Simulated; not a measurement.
# Ag3PtCa2H2Br2, a composed functional: a self-consistent calculation at fixed positions

Program: an electronic-structure code (development build), plane waves with its own PAW datasets. The cell is a stack of two films. It was generated, and needn't be a real material.

## Input

Lengths are in Å, energies in eV and positions fractional. Keys for the starting density, mixing and convergence are left out.

```yaml
crystal:
  lattice:
    - [3.807867, 0.002976, 0.003664]
    - [-0.002976, -3.797906, -0.013304]
    - [0.011807, 0.042872, 12.193265]
  atoms:
    - { symbol: Ag, position: [0.134635, 0.075536, 0.078624] }
    - { symbol: Ag, position: [0.662903, 0.113576, 0.239195] }
    - { symbol: Ag, position: [0.64142, 0.605611, 0.076451] }
    - { symbol: Pt, position: [0.147975, 0.536789, 0.235601] }
    - { symbol: Ca, position: [0.992032, 0.331184, 0.765241] }
    - { symbol: Ca, position: [0.492007, 0.791821, 0.586093] }
    - { symbol: H, position: [0.481297, 0.331776, 0.668329] }
    - { symbol: H, position: [0.953288, 0.817833, 0.67243] }
    - { symbol: Br, position: [0.012439, 0.336253, 0.459107] }
    - { symbol: Br, position: [0.491875, 0.818959, 0.894716] }
kpoints:
  mp_grid: { grid: [5, 5, 2], shift: [0.5, 0.0, 0.5] }
magnetization:
  spin_polarized: false
scf:
  occupations: { method: fermi_dirac, width: 0.026 }
  lower_state_search: "off"
hamiltonian:
  pseudopotentials: { kind: paw }
  xc: { exchange: r2scan, correlation: pbesol }
basis:
  ecutwfc: 500
```

## Result

- Free energy: -44673.9078 eV per cell, -4467.3908 eV per atom (its zero depends on the PAW datasets)
- Energy extrapolated to zero smearing: -44673.9050 eV per cell
- Valence electrons: 111
- k-points at the start of the run: 25
- Spin: not polarised

Electrons near each atom are the smooth valence density's integral over a sphere (radii in Å: Ag 1.40, Pt 1.40, Ca 1.40, H 0.66, Br 1.40). The spheres may overlap, only waves up to 11 Å⁻¹ are summed, and the values aren't ionic charges.

| Atom | Electrons |
|---|---|
| Ag 1 | 18.35 |
| Ag 2 | 18.38 |
| Ag 3 | 18.40 |
| Pt 4 | 17.17 |
| Ca 5 | 8.45 |
| Ca 6 | 8.50 |
| H 7 | 0.73 |
| H 8 | 0.73 |
| Br 9 | 6.15 |
| Br 10 | 6.27 |

Long-wave Fourier components of the smooth valence density, as its integral over the cell times exp(-iG·r), in electrons:

| h k l | d, Å | Re | Im |
|---|---|---|---|
| 0 0 1 | 12.193 | 26.1 | -34.7 |
| 0 0 2 | 6.096 | -12.4 | -32.6 |
| 0 0 3 | 4.064 | -8.10 | -0.97 |
| 1 0 0 | 3.808 | 0.71 | 1.98 |
| 0 1 0 | 3.798 | -2.27 | -3.37 |
| 1 0 1 | 3.637 | 1.73 | -0.08 |
| 0 1 -1 | 3.633 | 8.39 | 1.83 |
| 1 0 -1 | 3.633 | -1.81 | 1.48 |
| 0 1 1 | 3.619 | -3.74 | 1.64 |
| 0 1 -2 | 3.234 | -1.32 | 15.1 |
| 1 0 2 | 3.232 | -6.33 | 1.51 |
| 1 0 -2 | 3.227 | -6.45 | -6.35 |
| 0 1 2 | 3.213 | 9.48 | 11.3 |
| 0 0 4 | 3.048 | 13.7 | -17.9 |

This state isn't known to be the ground state.
